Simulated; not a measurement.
# SSiH4, PBE: a self-consistent calculation at fixed positions

Program: an electronic-structure code (development build), plane waves with its own PAW datasets. The system is an isolated atom, molecule or cluster in a periodic box.

## Input

Lengths are in Å, energies in eV and positions fractional. Keys for the starting density, mixing and convergence are left out.

```yaml
crystal:
  lattice:
    - [14.599613, 0.0, 0.0]
    - [0.0, 13.914162, 0.0]
    - [0.0, 0.0, 15.069292]
  atoms:
    - { symbol: S, position: [0.407831997, 0.515194755, 0.533712011] }
    - { symbol: Si, position: [0.539673854, 0.484131231, 0.470906738] }
    - { symbol: H, position: [0.446311283, 0.569642606, 0.604879299] }
    - { symbol: H, position: [0.592168003, 0.427922945, 0.531063236] }
    - { symbol: H, position: [0.584490549, 0.572077055, 0.448917166] }
    - { symbol: H, position: [0.51816995, 0.433389792, 0.395120701] }
kpoints:
  mp_grid: { grid: [1, 1, 1], shift: [0.0, 0.0, 0.0] }
magnetization:
  spin_polarized: false
scf:
  occupations: { method: fermi_dirac, width: 0.0161 }
  lower_state_search: "off"
hamiltonian:
  pseudopotentials: { kind: paw }
  xc: pbe
basis:
  ecutwfc: 420
```

## Result

- Free energy: -1601.6373 eV per cell, -266.9396 eV per atom (its zero depends on the PAW datasets)
- Energy extrapolated to zero smearing: -1601.6373 eV per cell
- Valence electrons: 14
- k-points at the start of the run: 1
- Spin: not polarised

Electrons near each atom are the smooth valence density's integral over a sphere (radii in Å: S 1.32, Si 1.40, H 0.66). The spheres may overlap, only waves up to 11 Å⁻¹ are summed, and the values aren't ionic charges.

| Atom | Electrons |
|---|---|
| S 1 | 5.45 |
| Si 2 | 4.21 |
| H 3 | 0.68 |
| H 4 | 0.76 |
| H 5 | 0.76 |
| H 6 | 0.79 |

Long-wave Fourier components of the smooth valence density, as its integral over the cell times exp(-iG·r), in electrons:

| h k l | d, Å | Re | Im |
|---|---|---|---|
| 0 0 1 | 15.069 | -12.9 | 0.41 |
| 1 0 0 | 14.600 | -12.1 | -1.50 |
| 0 1 0 | 13.914 | -13.0 | 0.18 |
| 1 0 1 | 10.486 | 12.2 | 1.19 |
| 1 0 -1 | 10.486 | 9.94 | 1.59 |
| 0 1 1 | 10.223 | 11.6 | -0.59 |
| 0 1 -1 | 10.223 | 12.4 | 0.24 |
| 1 1 0 | 10.072 | 11.8 | 1.42 |
| 1 -1 0 | 10.072 | 10.6 | 1.59 |
| 1 1 1 | 8.374 | -11.5 | -0.90 |
| 1 1 -1 | 8.374 | -10.1 | -1.71 |
| 1 -1 1 | 8.374 | -11.2 | -1.46 |
| 1 -1 -1 | 8.374 | -8.35 | -1.51 |
| 0 0 2 | 7.535 | 9.98 | -0.80 |

This state isn't known to be the ground state.
